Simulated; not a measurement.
# Ti2Pr2Ge2, ωPBEh: a self-consistent calculation at fixed positions

Program: an electronic-structure code (development build), plane waves with its own PAW datasets. The cell matches entry 1526895 of the Crystallography Open Database, at 0.981 times its volume per atom.

## Input

Lengths are in Å, energies in eV and positions fractional. Keys for the starting density, mixing and convergence are left out.

```yaml
crystal:
  lattice:
    - [4.091086, 0.0, 0.0]
    - [0.0, 4.091086, 0.0]
    - [0.0, 0.0, 7.82245]
  atoms:
    - { symbol: Ti, position: [0.75, 0.25, 0.0] }
    - { symbol: Ti, position: [0.25, 0.75, 0.0] }
    - { symbol: Pr, position: [0.25, 0.25, 0.65] }
    - { symbol: Pr, position: [0.75, 0.75, 0.35] }
    - { symbol: Ge, position: [0.25, 0.25, 0.222] }
    - { symbol: Ge, position: [0.75, 0.75, 0.778] }
kpoints:
  mp_grid: { grid: [3, 3, 1], shift: [0, 0, 0] }
magnetization:
  spin_polarized: false
scf:
  occupations: { method: fermi_dirac, width: 0.0776 }
hamiltonian:
  pseudopotentials: { kind: paw }
  xc: wpbeh
basis:
  ecutwfc: 420
```

## Result

The hybrid ran on the mesh above. Its free energy and density were then corrected to a 5×5×3 mesh, by adding the change that a PBE run showed between the two meshes.

- Free energy: -27457.1414 eV per cell, -4576.1902 eV per atom (its zero depends on the PAW datasets)
- Valence electrons: 78
- k-points at the start of the run: 3
- Spin: not polarised

Electrons near each atom are the smooth valence density's integral over a sphere (radii in Å: Ti 1.40, Pr 1.40, Ge 1.40). The spheres may overlap, only waves up to 11 Å⁻¹ are summed, and the values aren't ionic charges.

| Atom | Electrons |
|---|---|
| Ti 1 | 10.90 |
| Ti 2 | 10.90 |
| Pr 3 | 10.41 |
| Pr 4 | 10.41 |
| Ge 5 | 13.23 |
| Ge 6 | 13.23 |

Long-wave Fourier components of the smooth valence density, as its integral over the cell times exp(-iG·r), in electrons:

| h k l | d, Å | Re | Im |
|---|---|---|---|
| 0 0 1 | 7.822 | 13.5 | 0.00 |
| 0 0 2 | 3.911 | -8.35 | 0.00 |
| 0 1 1 | 3.625 | -9.78 | 0.00 |
| 0 1 -1 | 3.625 | 9.78 | 0.00 |
| 1 0 1 | 3.625 | -9.78 | 0.00 |
| 1 0 -1 | 3.625 | 9.78 | 0.00 |
| 1 1 0 | 2.893 | -15.7 | 0.00 |
| 1 -1 0 | 2.893 | 15.7 | 0.00 |
| 0 1 2 | 2.827 | -15.9 | 0.00 |
| 0 1 -2 | 2.827 | 15.9 | 0.00 |
| 1 0 2 | 2.827 | -15.9 | 0.00 |
| 1 0 -2 | 2.827 | 15.9 | 0.00 |
| 1 1 1 | 2.713 | 15.6 | 0.00 |
| 1 1 -1 | 2.713 | 15.6 | 0.00 |

A later search on this cell and these settings reached a state 92 meV per atom lower, so the state above isn't the ground state.
